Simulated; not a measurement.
# Mo4Y2, a composed functional: a self-consistent calculation at fixed positions

Program: an electronic-structure code (development build), plane waves with its own PAW datasets. The cell is a known structure type with other elements put in, then strained and with its atoms displaced. It was generated, and needn't be a real material.

## Input

Lengths are in Å, energies in eV and positions fractional. Keys for the starting density, mixing and convergence are left out.

```yaml
crystal:
  lattice:
    - [0.18587, 3.668884, 3.86493]
    - [4.107967, 0.068779, 3.982021]
    - [4.236744, 3.914752, -0.059998]
  atoms:
    - { symbol: Mo, position: [0.649625, 0.609889, 0.631431] }
    - { symbol: Mo, position: [0.139981, 0.613894, 0.623769] }
    - { symbol: Mo, position: [0.62297, 0.616318, 0.128268] }
    - { symbol: Mo, position: [0.644888, 0.133227, 0.626872] }
    - { symbol: "Y", position: [0.004543, 0.973292, 0.020852] }
    - { symbol: "Y", position: [0.257334, 0.246631, 0.23858] }
kpoints:
  mp_grid: { grid: [3, 3, 2], shift: [0, 0, 0] }
magnetization:
  spin_polarized: false
scf:
  occupations: { method: methfessel_paxton, width: 0.096 }
hamiltonian:
  pseudopotentials: { kind: paw }
  xc:
    exchange: hjs_pbesol
    correlation: pbesol
    exx: { coeff: 0.228, omega: 0.196 }
basis:
  ecutwfc: 420
```

## Result

The hybrid ran on the mesh above. Its free energy and density were then corrected to a 4×4×4 mesh, by adding the change that a PBEsol run showed between the two meshes.

- Free energy: -27275.5263 eV per cell, -4545.9210 eV per atom (its zero depends on the PAW datasets)
- Valence electrons: 78
- k-points at the start of the run: 10
- Spin: not polarised

Electrons near each atom are the smooth valence density's integral over a sphere (radii in Å: Mo 1.40, Y 1.40). The spheres may overlap, only waves up to 11 Å⁻¹ are summed, and the values aren't ionic charges.

| Atom | Electrons |
|---|---|
| Mo 1 | 12.66 |
| Mo 2 | 12.77 |
| Mo 3 | 12.64 |
| Mo 4 | 12.68 |
| Y 5 | 8.96 |
| Y 6 | 8.95 |

Long-wave Fourier components of the smooth valence density, as its integral over the cell times exp(-iG·r), in electrons:

| h k l | d, Å | Re | Im |
|---|---|---|---|
| 0 0 1 | 4.701 | -6.78 | 6.64 |
| 1 1 1 | 4.596 | -8.09 | -6.81 |
| 0 1 0 | 4.495 | -9.28 | 6.53 |
| 1 0 0 | 4.315 | -6.17 | 8.15 |
| 0 1 1 | 4.069 | 1.67 | -0.36 |
| 1 1 0 | 3.950 | 1.99 | 0.98 |
| 1 0 1 | 3.746 | -2.33 | -0.98 |
| 1 1 2 | 2.874 | 9.78 | -0.67 |
| 1 2 1 | 2.859 | 9.98 | 4.11 |
| 1 0 -1 | 2.810 | 9.52 | -1.20 |
| 0 1 -1 | 2.784 | 9.30 | 2.33 |
| 2 1 1 | 2.656 | 8.92 | 0.67 |
| 1 -1 0 | 2.651 | 8.72 | -1.57 |
| 1 2 2 | 2.486 | 11.9 | -13.5 |

This state isn't known to be the ground state.
